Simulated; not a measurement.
# Cl2N2Ti2, HSE06: a self-consistent calculation at fixed positions

Program: an electronic-structure code (development build), plane waves with its own PAW datasets. The cell matches entry 1537490 of the Crystallography Open Database, at 1.040 times its volume per atom.

## Input

Lengths are in Å, energies in eV and positions fractional. Keys for the starting density, mixing and convergence are left out.

```yaml
crystal:
  lattice:
    - [3.98822843, 0.0, 0.0]
    - [0.0, 3.30039325, 0.0]
    - [0.0, 0.0, 7.904533]
  atoms:
    - { symbol: Cl, position: [0.0, 0.0, 0.33] }
    - { symbol: Cl, position: [0.5, 0.5, 0.67] }
    - { symbol: "N", position: [0.0, 0.0, 0.95] }
    - { symbol: "N", position: [0.5, 0.5, 0.05] }
    - { symbol: Ti, position: [0.0, 0.5, 0.1], spin: 1.0 }
    - { symbol: Ti, position: [0.5, 0.0, 0.9], spin: 1.0 }
kpoints:
  mp_grid: { grid: [3, 3, 1], shift: [0, 0, 0] }
magnetization:
  spin_polarized: true
scf:
  occupations: { method: methfessel_paxton, width: 0.0679 }
hamiltonian:
  pseudopotentials: { kind: paw }
  xc: hse06
basis:
  ecutwfc: 420
```

## Result

The hybrid ran on the mesh above. Its free energy and density were then corrected to a 5×5×3 mesh, by adding the change that a PBE run showed between the two meshes.

- Free energy: -7935.9840 eV per cell, -1322.6640 eV per atom (its zero depends on the PAW datasets)
- Valence electrons: 48
- k-points at the start of the run: 4
- Spin: collinear, with every site's spin moment under 0.01 μB

Electrons near each atom are the smooth valence density's integral over a sphere (radii in Å: Cl 1.28, N 1.02, Ti 1.40). The spheres may overlap, only waves up to 11 Å⁻¹ are summed, and the values aren't ionic charges.

| Atom | Electrons |
|---|---|
| Cl 1 | 6.26 |
| Cl 2 | 6.26 |
| N 3 | 5.01 |
| N 4 | 5.01 |
| Ti 5 | 11.37 |
| Ti 6 | 11.37 |

Long-wave Fourier components of the smooth valence density, as its integral over the cell times exp(-iG·r), in electrons:

| h k l | d, Å | Re | Im |
|---|---|---|---|
| 0 0 1 | 7.904 | 20.5 | 0.00 |
| 0 0 2 | 3.952 | 6.91 | 0.00 |
| 1 0 1 | 3.561 | 0.00 | -14.5 |
| 1 0 -1 | 3.561 | 0.00 | 14.5 |
| 0 1 1 | 3.046 | 0.00 | 4.22 |
| 0 1 -1 | 3.046 | 0.00 | -4.22 |
| 1 0 2 | 2.807 | 0.00 | -3.74 |
| 1 0 -2 | 2.807 | 0.00 | 3.74 |
| 0 0 3 | 2.635 | 5.49 | 0.00 |
| 1 1 0 | 2.543 | -1.06 | 0.00 |
| 1 -1 0 | 2.543 | -1.06 | 0.00 |
| 0 1 2 | 2.533 | 0.00 | 19.6 |
| 0 1 -2 | 2.533 | 0.00 | -19.6 |
| 1 1 1 | 2.421 | -6.43 | 0.00 |

This state isn't known to be the ground state. A hybrid can settle in a wrong state on a partly filled d or f shell, so these values are doubtful.
